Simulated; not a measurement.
# Ni2Br2Ga2H6, PBE: a self-consistent calculation at fixed positions

Program: an electronic-structure code (development build), plane waves with its own PAW datasets. The cell is a known structure type with other elements put in, at an estimated volume. It was generated, and needn't be a real material.

## Input

Lengths are in Å, energies in eV and positions fractional. Keys for the starting density, mixing and convergence are left out.

```yaml
crystal:
  lattice:
    - [4.208718, 0.0, 0.0]
    - [0.0, 5.894875, 0.0]
    - [-0.891468, 0.0, 6.723319]
  atoms:
    - { symbol: Ni, position: [0.66743, 0.25, 0.03322] }
    - { symbol: Ni, position: [0.33257, 0.75, 0.96678] }
    - { symbol: Br, position: [0.0431, 0.25, 0.76817] }
    - { symbol: Br, position: [0.9569, 0.75, 0.23183] }
    - { symbol: Ga, position: [0.4612, 0.25, 0.315] }
    - { symbol: Ga, position: [0.5388, 0.75, 0.685] }
    - { symbol: H, position: [0.633923, 0.25, 0.436314] }
    - { symbol: H, position: [0.366077, 0.75, 0.563686] }
    - { symbol: H, position: [0.335108, 0.398626, 0.313801] }
    - { symbol: H, position: [0.664892, 0.898626, 0.686199] }
    - { symbol: H, position: [0.664892, 0.601374, 0.686199] }
    - { symbol: H, position: [0.335108, 0.101374, 0.313801] }
kpoints:
  mp_grid: { grid: [4, 3, 3], shift: [0.5, 0.5, 0.0] }
magnetization:
  spin_polarized: false
scf:
  occupations: { method: gaussian, width: 0.1351 }
  lower_state_search: "off"
hamiltonian:
  pseudopotentials: { kind: paw }
  xc: pbe
basis:
  ecutwfc: 420
```

## Result

- Free energy: -24868.6105 eV per cell, -2072.3842 eV per atom (its zero depends on the PAW datasets)
- Energy extrapolated to zero smearing: -24868.5404 eV per cell
- Valence electrons: 82
- k-points at the start of the run: 12
- Spin: not polarised

Electrons near each atom are the smooth valence density's integral over a sphere (radii in Å: Ni 1.38, Br 1.40, Ga 1.40, H 0.66). The spheres may overlap, only waves up to 11 Å⁻¹ are summed, and the values aren't ionic charges.

| Atom | Electrons |
|---|---|
| Ni 1 | 17.13 |
| Ni 2 | 17.13 |
| Br 3 | 5.93 |
| Br 4 | 5.93 |
| Ga 5 | 14.22 |
| Ga 6 | 14.22 |
| H 7 | 1.29 |
| H 8 | 1.29 |
| H 9 | 1.29 |
| H 10 | 1.29 |
| H 11 | 1.29 |
| H 12 | 1.29 |

Long-wave Fourier components of the smooth valence density, as its integral over the cell times exp(-iG·r), in electrons:

| h k l | d, Å | Re | Im |
|---|---|---|---|
| 0 0 1 | 6.723 | 21.5 | 0.00 |
| 0 1 1 | 4.432 | -19.6 | 0.00 |
| 0 1 -1 | 4.432 | 19.6 | 0.00 |
| 1 0 0 | 4.172 | -30.1 | 0.00 |
| 1 0 -1 | 3.774 | -4.79 | 0.00 |
| 1 1 0 | 3.405 | 17.9 | 0.00 |
| 1 -1 0 | 3.405 | -17.9 | 0.00 |
| 0 0 2 | 3.362 | 5.01 | 0.00 |
| 1 0 1 | 3.353 | -3.53 | 0.00 |
| 1 1 -1 | 3.179 | -2.09 | 0.00 |
| 1 -1 -1 | 3.179 | 2.09 | 0.00 |
| 0 2 0 | 2.947 | -50.6 | 0.00 |
| 0 1 2 | 2.920 | 5.71 | 0.00 |
| 0 1 -2 | 2.920 | -5.71 | 0.00 |

This state isn't known to be the ground state.
